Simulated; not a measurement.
# Ba2O6HfW, PBE +U: a self-consistent calculation at fixed positions

Program: an electronic-structure code (development build), plane waves with its own PAW datasets. The cell is a known structure type with other elements put in, then strained and with its atoms displaced. It was generated, and needn't be a real material.

## Input

Lengths are in Å, energies in eV and positions fractional. Keys for the starting density, mixing and convergence are left out.

```yaml
crystal:
  lattice:
    - [0.016205, 4.297733, 4.355995]
    - [3.922036, 0.10627, 4.26593]
    - [4.084663, 4.370295, -0.056357]
  atoms:
    - { symbol: Ba, position: [0.248886, 0.270301, 0.270825] }
    - { symbol: Ba, position: [0.732131, 0.747602, 0.737145] }
    - { symbol: O, position: [0.757197, 0.266189, 0.228607] }
    - { symbol: O, position: [0.258792, 0.763322, 0.239824] }
    - { symbol: O, position: [0.271342, 0.742473, 0.768816] }
    - { symbol: O, position: [0.767826, 0.226197, 0.740616] }
    - { symbol: O, position: [0.245523, 0.251207, 0.748137] }
    - { symbol: O, position: [0.740501, 0.744162, 0.263231] }
    - { symbol: Hf, position: [0.009947, 0.015184, 0.991417] }
    - { symbol: W, position: [0.512619, 0.518287, 0.463158], spin: 1.0 }
kpoints:
  mp_grid: { grid: [4, 4, 4], shift: [0.0, 0.0, 0.0] }
magnetization:
  spin_polarized: true
scf:
  occupations: { method: fermi_dirac }
hamiltonian:
  pseudopotentials: { kind: paw }
  xc: pbe
  hubbard:
    sites: [{ species: W, l: d, u_eff: 2.05 }]
    projectors: all-electron-ortho-atomic
basis:
  ecutwfc: 420
```

## Result

- Free energy: -41419.6907 eV per cell, -4141.9691 eV per atom (its zero depends on the PAW datasets)
- Energy extrapolated to zero smearing: -41419.6708 eV per cell
- Valence electrons: 96
- k-points at the start of the run: 36
- Spin: collinear
- Total spin moment of the cell: about 2.0 μB

Electrons near each atom are the smooth valence density's integral over a sphere (radii in Å: Ba 1.40, O 0.95, Hf 1.40, W 1.40). The spheres may overlap, only waves up to 11 Å⁻¹ are summed, and the values aren't ionic charges. The spin moments are the program's own, from other spheres that don't overlap.

| Atom | Electrons | Spin moment, μB |
|---|---|---|
| Ba 1 | 7.38 | 0.01 |
| Ba 2 | 7.39 | 0.01 |
| O 3 | 5.83 | 0.01 |
| O 4 | 5.72 | 0.03 |
| O 5 | 5.74 | 0.00 |
| O 6 | 5.65 | 0.01 |
| O 7 | 5.68 | 0.00 |
| O 8 | 5.70 | 0.04 |
| Hf 9 | 24.57 | 0.03 |
| W 10 | 12.60 | 0.80 |

Eigenvalues of the Hubbard occupation matrices (spin up; spin down):

- W 10 5d: 0.33 0.34 0.38 0.90 0.95; 0.19 0.20 0.22 0.30 0.32

Long-wave Fourier components of the smooth valence density, as its integral over the cell times exp(-iG·r), in electrons:

| h k l | d, Å | Re | Im |
|---|---|---|---|
| 0 0 1 | 4.963 | 11.0 | -1.05 |
| 1 1 1 | 4.870 | 14.2 | -2.76 |
| 1 0 0 | 4.842 | 10.2 | -0.59 |
| 0 1 0 | 4.704 | 10.5 | -0.78 |
| 1 1 0 | 4.337 | 29.5 | -7.64 |
| 1 0 1 | 4.278 | 29.6 | 0.38 |
| 0 1 1 | 3.991 | 29.4 | 2.05 |
| 2 1 1 | 3.059 | 22.0 | -4.73 |
| 0 1 -1 | 3.032 | 21.9 | -5.87 |
| 1 0 -1 | 2.990 | 21.8 | -4.84 |
| 1 1 2 | 2.983 | 21.9 | 0.89 |
| 1 2 1 | 2.886 | 20.5 | -3.13 |
| 1 -1 0 | 2.857 | 21.2 | 3.34 |
| 1 1 -1 | 2.623 | 12.4 | -0.90 |

This state isn't known to be the ground state.
